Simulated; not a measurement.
# Pb4Sb4Pd6, LDA: a self-consistent calculation at fixed positions

Program: an electronic-structure code (development build), plane waves with its own PAW datasets. The cell is a known structure type with other elements put in, at an estimated volume. It was generated, and needn't be a real material.

## Input

Lengths are in Å, energies in eV and positions fractional. Keys for the starting density, mixing and convergence are left out.

```yaml
crystal:
  lattice:
    - [8.360153, 0.0, 0.0]
    - [0.0, 5.773163, 0.0]
    - [0.0, 0.0, 6.14183]
  atoms:
    - { symbol: Pb, position: [0.25, 0.75, 0.8069] }
    - { symbol: Pb, position: [0.75, 0.25, 0.1931] }
    - { symbol: Pb, position: [0.25, 0.25, 0.2571] }
    - { symbol: Pb, position: [0.75, 0.75, 0.7429] }
    - { symbol: Sb, position: [0.9558, 0.25, 0.6656] }
    - { symbol: Sb, position: [0.5442, 0.25, 0.6656] }
    - { symbol: Sb, position: [0.4558, 0.75, 0.3344] }
    - { symbol: Sb, position: [0.0442, 0.75, 0.3344] }
    - { symbol: Pd, position: [0.25, 0.25, 0.7826] }
    - { symbol: Pd, position: [0.75, 0.75, 0.2174] }
    - { symbol: Pd, position: [0.0, 0.0, 0.0] }
    - { symbol: Pd, position: [0.5, 0.5, 0.0] }
    - { symbol: Pd, position: [0.5, 0.0, 0.0] }
    - { symbol: Pd, position: [0.0, 0.5, 0.0] }
kpoints:
  mp_grid: { grid: [2, 3, 3], shift: [0.5, 0.5, 0.5] }
magnetization:
  spin_polarized: false
scf:
  occupations: { method: methfessel_paxton, width: 0.1905 }
  lower_state_search: "off"
hamiltonian:
  pseudopotentials: { kind: paw }
  xc: lda
basis:
  ecutwfc: 420
```

## Result

- Free energy: -112823.2922 eV per cell, -8058.8066 eV per atom (its zero depends on the PAW datasets)
- Energy extrapolated to zero smearing: -112823.2857 eV per cell
- Valence electrons: 224
- k-points at the start of the run: 4
- Spin: not polarised

Electrons near each atom are the smooth valence density's integral over a sphere (radii in Å: Pb 1.40, Sb 1.40, Pd 1.40). The spheres may overlap, only waves up to 11 Å⁻¹ are summed, and the values aren't ionic charges.

| Atom | Electrons |
|---|---|
| Pb 1 | 12.10 |
| Pb 2 | 12.10 |
| Pb 3 | 12.01 |
| Pb 4 | 12.01 |
| Sb 5 | 13.26 |
| Sb 6 | 13.26 |
| Sb 7 | 13.26 |
| Sb 8 | 13.26 |
| Pd 9 | 17.47 |
| Pd 10 | 17.47 |
| Pd 11 | 17.55 |
| Pd 12 | 17.55 |
| Pd 13 | 17.55 |
| Pd 14 | 17.55 |

Long-wave Fourier components of the smooth valence density, as its integral over the cell times exp(-iG·r), in electrons:

| h k l | d, Å | Re | Im |
|---|---|---|---|
| 0 0 1 | 6.142 | 51.9 | 0.00 |
| 1 0 1 | 4.950 | 17.1 | 0.00 |
| 1 0 -1 | 4.950 | -17.1 | 0.00 |
| 1 1 0 | 4.750 | -17.0 | 0.00 |
| 1 -1 0 | 4.750 | 17.0 | 0.00 |
| 0 1 1 | 4.207 | 28.1 | 0.00 |
| 0 1 -1 | 4.207 | -28.1 | 0.00 |
| 2 0 0 | 4.180 | 27.0 | 0.00 |
| 1 1 1 | 3.758 | -4.10 | 0.00 |
| 1 1 -1 | 3.758 | -4.10 | 0.00 |
| 1 -1 1 | 3.758 | 4.10 | 0.00 |
| 1 -1 -1 | 3.758 | 4.10 | 0.00 |
| 2 0 1 | 3.456 | 24.1 | 0.00 |
| 2 0 -1 | 3.456 | 24.1 | 0.00 |

This state isn't known to be the ground state.
